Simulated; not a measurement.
# TlBr3, PBE: a self-consistent calculation at fixed positions

Program: an electronic-structure code (development build), plane waves with its own PAW datasets. The system is an isolated atom, molecule or cluster in a periodic box.

## Input

Lengths are in Å, energies in eV and positions fractional. Keys for the starting density, mixing and convergence are left out.

```yaml
crystal:
  lattice:
    - [9.685506, 0.0, 0.0]
    - [0.0, 10.827978, 0.0]
    - [0.0, 0.0, 9.976807]
  atoms:
    - { symbol: Tl, position: [0.443449265, 0.535489592, 0.582217716] }
    - { symbol: Br, position: [0.636828719, 0.675147329, 0.647432529] }
    - { symbol: Br, position: [0.545756766, 0.324852671, 0.547458101] }
    - { symbol: Br, position: [0.363171281, 0.607158852, 0.352567471] }
kpoints:
  mp_grid: { grid: [1, 1, 1], shift: [0.0, 0.0, 0.0] }
magnetization:
  spin_polarized: false
scf:
  occupations: { method: fermi_dirac }
  lower_state_search: "off"
hamiltonian:
  pseudopotentials: { kind: paw }
  xc: pbe
basis:
  ecutwfc: 420
```

## Result

- Free energy: -19794.4683 eV per cell, -4948.6171 eV per atom (its zero depends on the PAW datasets)
- Energy extrapolated to zero smearing: -19794.4672 eV per cell
- Valence electrons: 34
- k-points at the start of the run: 1
- Spin: not polarised

Electrons near each atom are the smooth valence density's integral over a sphere (radii in Å: Tl 1.40, Br 1.40). The spheres may overlap, only waves up to 11 Å⁻¹ are summed, and the values aren't ionic charges.

| Atom | Electrons |
|---|---|
| Tl 1 | 11.29 |
| Br 2 | 6.02 |
| Br 3 | 6.01 |
| Br 4 | 6.00 |

Long-wave Fourier components of the smooth valence density, as its integral over the cell times exp(-iG·r), in electrons:

| h k l | d, Å | Re | Im |
|---|---|---|---|
| 0 1 0 | 10.828 | -22.8 | 6.75 |
| 0 0 1 | 9.977 | -24.4 | 7.67 |
| 1 0 0 | 9.685 | -25.9 | -2.20 |
| 0 1 1 | 7.337 | 15.8 | -7.08 |
| 0 1 -1 | 7.337 | 17.6 | 1.99 |
| 1 1 0 | 7.219 | 18.9 | 1.25 |
| 1 -1 0 | 7.219 | 16.6 | 7.53 |
| 1 0 1 | 6.949 | 13.3 | -5.05 |
| 1 0 -1 | 6.949 | 25.2 | 8.61 |
| 1 1 1 | 5.848 | -11.6 | -2.35 |
| 1 1 -1 | 5.848 | -18.0 | -2.73 |
| 1 -1 1 | 5.848 | -9.77 | 4.85 |
| 1 -1 -1 | 5.848 | -14.3 | -12.7 |
| 0 2 0 | 5.414 | 4.07 | -9.53 |

This state isn't known to be the ground state.
